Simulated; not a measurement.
# SmAlO3, r2SCAN: a self-consistent calculation at fixed positions

Program: an electronic-structure code (development build), plane waves with its own PAW datasets. The cell is a known structure type with other elements put in, at an estimated volume. It was generated, and needn't be a real material.

## Input

Lengths are in Å, energies in eV and positions fractional. Keys for the starting density, mixing and convergence are left out.

```yaml
crystal:
  lattice:
    - [3.709179, 0.0, 0.0]
    - [0.0, 3.709179, 0.0]
    - [0.0, 0.0, 3.709179]
  atoms:
    - { symbol: Sm, position: [0.0, 0.0, 0.0] }
    - { symbol: Al, position: [0.5, 0.5, 0.5] }
    - { symbol: O, position: [0.5, 0.5, 0.0] }
    - { symbol: O, position: [0.0, 0.5, 0.5] }
    - { symbol: O, position: [0.5, 0.0, 0.5] }
kpoints:
  mp_grid: { grid: [5, 5, 5], shift: [0.5, 0.5, 0.5] }
magnetization:
  spin_polarized: false
scf:
  occupations: { method: fermi_dirac }
  lower_state_search: standard
hamiltonian:
  pseudopotentials: { kind: paw }
  xc: r2scan
basis:
  ecutwfc: 500
```

## Result

- Free energy: -10508.7064 eV per cell, -2101.7413 eV per atom (its zero depends on the PAW datasets)
- Energy extrapolated to zero smearing: -10508.5783 eV per cell
- Valence electrons: 37
- k-points at the start of the run: 63 (the crystal's symmetry wasn't imposed)
- Spin: not polarised

Electrons near each atom are the smooth valence density's integral over a sphere (radii in Å: Sm 1.40, Al 1.40, O 0.95). The spheres may overlap, only waves up to 11 Å⁻¹ are summed, and the values aren't ionic charges.

| Atom | Electrons |
|---|---|
| Sm 1 | 13.55 |
| Al 2 | 4.55 |
| O 3 | 5.87 |
| O 4 | 5.87 |
| O 5 | 5.87 |

Long-wave Fourier components of the smooth valence density, as the integral over the cell of the density times exp(-iG·r), in electrons:

| h k l | d, Å | Re | Im |
|---|---|---|---|
| 0 0 1 | 3.709 | 4.25 | 0.00 |
| 0 1 0 | 3.709 | 4.25 | 0.00 |
| 1 0 0 | 3.709 | 4.25 | 0.00 |
| 0 1 1 | 2.623 | 3.54 | 0.00 |
| 0 1 -1 | 2.623 | 3.54 | 0.00 |
| 1 0 1 | 2.623 | 3.54 | 0.00 |
| 1 0 -1 | 2.623 | 3.54 | 0.00 |
| 1 1 0 | 2.623 | 3.54 | 0.00 |
| 1 -1 0 | 2.623 | 3.54 | 0.00 |
| 1 1 1 | 2.142 | 15.9 | 0.00 |
| 1 1 -1 | 2.142 | 15.8 | 0.00 |
| 1 -1 1 | 2.142 | 15.8 | 0.00 |
| 1 -1 -1 | 2.142 | 15.8 | 0.00 |
| 0 0 2 | 1.855 | 12.5 | 0.00 |

This state isn't known to be the ground state. Spin polarisation was switched off, and a magnetic state may lie much lower.
